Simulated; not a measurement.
# TlMnRh2, a composed functional: a self-consistent calculation at fixed positions

Program: an electronic-structure code (development build), plane waves with its own PAW datasets. The cell is a known structure type with other elements put in, at an estimated volume. It was generated, and needn't be a real material.

## Input

Lengths are in Å, energies in eV and positions fractional. Keys for the starting density, mixing and convergence are left out.

```yaml
crystal:
  lattice:
    - [0.0, 3.118888, 3.118888]
    - [3.118888, 0.0, 3.118888]
    - [3.118888, 3.118888, 0.0]
  atoms:
    - { symbol: Tl, position: [0.5, 0.5, 0.5] }
    - { symbol: Mn, position: [0.0, 0.0, 0.0] }
    - { symbol: Rh, position: [0.25, 0.25, 0.25] }
    - { symbol: Rh, position: [0.75, 0.75, 0.75] }
kpoints:
  mp_grid: { grid: [3, 3, 3], shift: [0, 0, 0] }
magnetization:
  spin_polarized: false
scf:
  occupations: { method: fermi_dirac }
hamiltonian:
  pseudopotentials: { kind: paw }
  xc: { exchange: pbe, correlation: pbe, exx: { coeff: 0.27 } }
basis:
  ecutwfc: 420
```

## Result

The hybrid ran on the mesh above. Its free energy and density were then corrected to a 5×5×5 mesh, by adding the change that a PBE run showed between the two meshes.

- Free energy: -28148.7889 eV per cell, -7037.1972 eV per atom (its zero depends on the PAW datasets)
- Valence electrons: 62
- k-points at the start of the run: 4
- Spin: not polarised

Electrons near each atom are the smooth valence density's integral over a sphere (radii in Å: Tl 1.40, Mn 1.40, Rh 1.40). The spheres may overlap, only waves up to 11 Å⁻¹ are summed, and the values aren't ionic charges.

| Atom | Electrons |
|---|---|
| Tl 1 | 11.67 |
| Mn 2 | 14.36 |
| Rh 3 | 16.35 |
| Rh 4 | 16.35 |

Long-wave Fourier components of the smooth valence density, as its integral over the cell times exp(-iG·r), in electrons:

| h k l | d, Å | Re | Im |
|---|---|---|---|
| 0 0 1 | 3.601 | 3.22 | 0.00 |
| 0 1 0 | 3.601 | 3.22 | 0.00 |
| 1 0 0 | 3.601 | 3.22 | 0.00 |
| 1 1 1 | 3.601 | 3.22 | 0.00 |
| 0 1 1 | 3.119 | -4.33 | 0.00 |
| 1 0 1 | 3.119 | -4.33 | 0.00 |
| 1 1 0 | 3.119 | -4.33 | 0.00 |
| 1 2 1 | 2.205 | 28.1 | 0.00 |
| 2 1 1 | 2.205 | 28.1 | 0.00 |
| 0 1 -1 | 2.205 | 28.1 | 0.00 |
| 1 0 -1 | 2.205 | 28.1 | 0.00 |
| 1 1 2 | 2.205 | 28.1 | 0.00 |
| 1 -1 0 | 2.205 | 28.1 | 0.00 |
| 0 1 2 | 1.881 | 3.62 | 0.00 |

This state isn't known to be the ground state.
